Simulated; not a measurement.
# ZnAl2Se4, r2SCAN: a self-consistent calculation at fixed positions

Program: an electronic-structure code (development build), plane waves with its own PAW datasets. The cell is strained, with displaced atoms. It was generated, and needn't be a real material.

## Input

Lengths are in Å, energies in eV and positions fractional. Keys for the starting density, mixing and convergence are left out.

```yaml
crystal:
  lattice:
    - [0.021881, 5.587759, 0.04468]
    - [5.612848, 0.021881, -0.020382]
    - [2.837551, 2.76057, -5.551515]
  atoms:
    - { symbol: Zn, position: [0.004966, 0.000557, 0.000886] }
    - { symbol: Al, position: [0.765198, 0.24615, 0.498526] }
    - { symbol: Se, position: [0.365265, 0.372418, 0.751677] }
    - { symbol: Se, position: [0.617502, 0.126868, 0.26146] }
    - { symbol: Se, position: [0.877348, 0.86425, 0.748374] }
    - { symbol: Se, position: [0.133599, 0.629289, 0.260499] }
    - { symbol: Al, position: [0.50089, 0.508589, 0.989301] }
kpoints:
  mp_grid: { grid: [4, 4, 3], shift: [0.0, 0.0, 0.5] }
magnetization:
  spin_polarized: false
scf:
  occupations: { method: fermi_dirac }
  lower_state_search: "off"
hamiltonian:
  pseudopotentials: { kind: paw }
  xc: r2scan
basis:
  ecutwfc: 500
```

## Result

- Free energy: -26325.7761 eV per cell, -3760.8252 eV per atom (its zero depends on the PAW datasets)
- Energy extrapolated to zero smearing: -26325.7761 eV per cell
- Valence electrons: 82
- k-points at the start of the run: 26
- Spin: not polarised

Electrons near each atom are the smooth valence density's integral over a sphere (radii in Å: Zn 1.40, Al 1.40, Se 1.40). The spheres may overlap, only waves up to 11 Å⁻¹ are summed, and the values aren't ionic charges.

| Atom | Electrons |
|---|---|
| Zn 1 | 11.32 |
| Al 2 | 2.14 |
| Se 3 | 15.15 |
| Se 4 | 15.15 |
| Se 5 | 15.19 |
| Se 6 | 15.14 |
| Al 7 | 2.14 |

Long-wave Fourier components of the smooth valence density, as the integral over the cell of the density times exp(-iG·r), in electrons:

| h k l | d, Å | Re | Im |
|---|---|---|---|
| 0 0 1 | 5.563 | 8.57 | 0.07 |
| 0 1 1 | 5.026 | 8.10 | 0.53 |
| 1 0 0 | 5.025 | 8.63 | -0.55 |
| 0 1 0 | 4.996 | 8.41 | -0.80 |
| 1 0 1 | 4.961 | 8.29 | -0.38 |
| 1 1 1 | 3.975 | 9.28 | -4.29 |
| 1 -1 0 | 3.944 | 9.34 | -0.96 |
| 1 1 0 | 3.244 | 8.95 | 45.5 |
| 1 -1 -1 | 3.243 | 11.5 | -46.0 |
| 1 1 2 | 3.225 | 7.71 | -45.8 |
| 1 -1 1 | 3.193 | 11.4 | 45.1 |
| 1 0 -1 | 3.113 | 8.21 | -2.11 |
| 0 1 2 | 3.105 | 8.89 | -1.24 |
| 0 1 -1 | 3.084 | 8.14 | 0.79 |

This state isn't known to be the ground state.
